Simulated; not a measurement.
# Si2Pt4, a composed functional: a self-consistent calculation at fixed positions

Program: an electronic-structure code (development build), plane waves with its own PAW datasets. The cell is a known structure type with other elements put in, at an estimated volume. It was generated, and needn't be a real material.

## Input

Lengths are in Å, energies in eV and positions fractional. Keys for the starting density, mixing and convergence are left out.

```yaml
crystal:
  lattice:
    - [3.200001, 0.0, 0.0]
    - [0.0, 3.200001, 0.0]
    - [0.0, 0.0, 9.136578]
  atoms:
    - { symbol: Si, position: [0.25, 0.75, 0.25] }
    - { symbol: Si, position: [0.75, 0.25, 0.75] }
    - { symbol: Pt, position: [0.25, 0.25, 0.389] }
    - { symbol: Pt, position: [0.25, 0.25, 0.889] }
    - { symbol: Pt, position: [0.75, 0.75, 0.611] }
    - { symbol: Pt, position: [0.75, 0.75, 0.111] }
kpoints:
  mp_grid: { grid: [6, 6, 2], shift: [0.0, 0.0, 0.0] }
magnetization:
  spin_polarized: false
scf:
  occupations: { method: fermi_dirac }
  lower_state_search: "off"
hamiltonian:
  pseudopotentials: { kind: paw }
  xc: { exchange: r2scan, correlation: pbe }
basis:
  ecutwfc: 500
```

## Result

- Free energy: -51414.0742 eV per cell, -8569.0124 eV per atom (its zero depends on the PAW datasets)
- Energy extrapolated to zero smearing: -51414.0346 eV per cell
- Valence electrons: 80
- k-points at the start of the run: 20
- Spin: not polarised

Electrons near each atom are the smooth valence density's integral over a sphere (radii in Å: Si 1.40, Pt 1.40). The spheres may overlap, only waves up to 11 Å⁻¹ are summed, and the values aren't ionic charges.

| Atom | Electrons |
|---|---|
| Si 1 | 6.31 |
| Si 2 | 6.31 |
| Pt 3 | 17.50 |
| Pt 4 | 17.50 |
| Pt 5 | 17.50 |
| Pt 6 | 17.50 |

Long-wave Fourier components of the smooth valence density, as the integral over the cell of the density times exp(-iG·r), in electrons:

| h k l | d, Å | Re | Im |
|---|---|---|---|
| 0 0 2 | 4.568 | 5.07 | 0.00 |
| 0 1 1 | 3.020 | 2.22 | 0.00 |
| 0 1 -1 | 3.020 | -2.22 | 0.00 |
| 1 0 1 | 3.020 | -2.22 | 0.00 |
| 1 0 -1 | 3.020 | 2.22 | 0.00 |
| 0 1 2 | 2.621 | 37.4 | 0.00 |
| 0 1 -2 | 2.621 | -37.4 | 0.00 |
| 1 0 2 | 2.621 | 37.4 | 0.00 |
| 1 0 -2 | 2.621 | -37.4 | 0.00 |
| 0 0 4 | 2.284 | -29.4 | 0.00 |
| 1 1 0 | 2.263 | -30.7 | 0.00 |
| 1 -1 0 | 2.263 | 30.7 | 0.00 |
| 0 1 3 | 2.206 | -0.54 | 0.00 |
| 0 1 -3 | 2.206 | 0.54 | 0.00 |

This state isn't known to be the ground state.
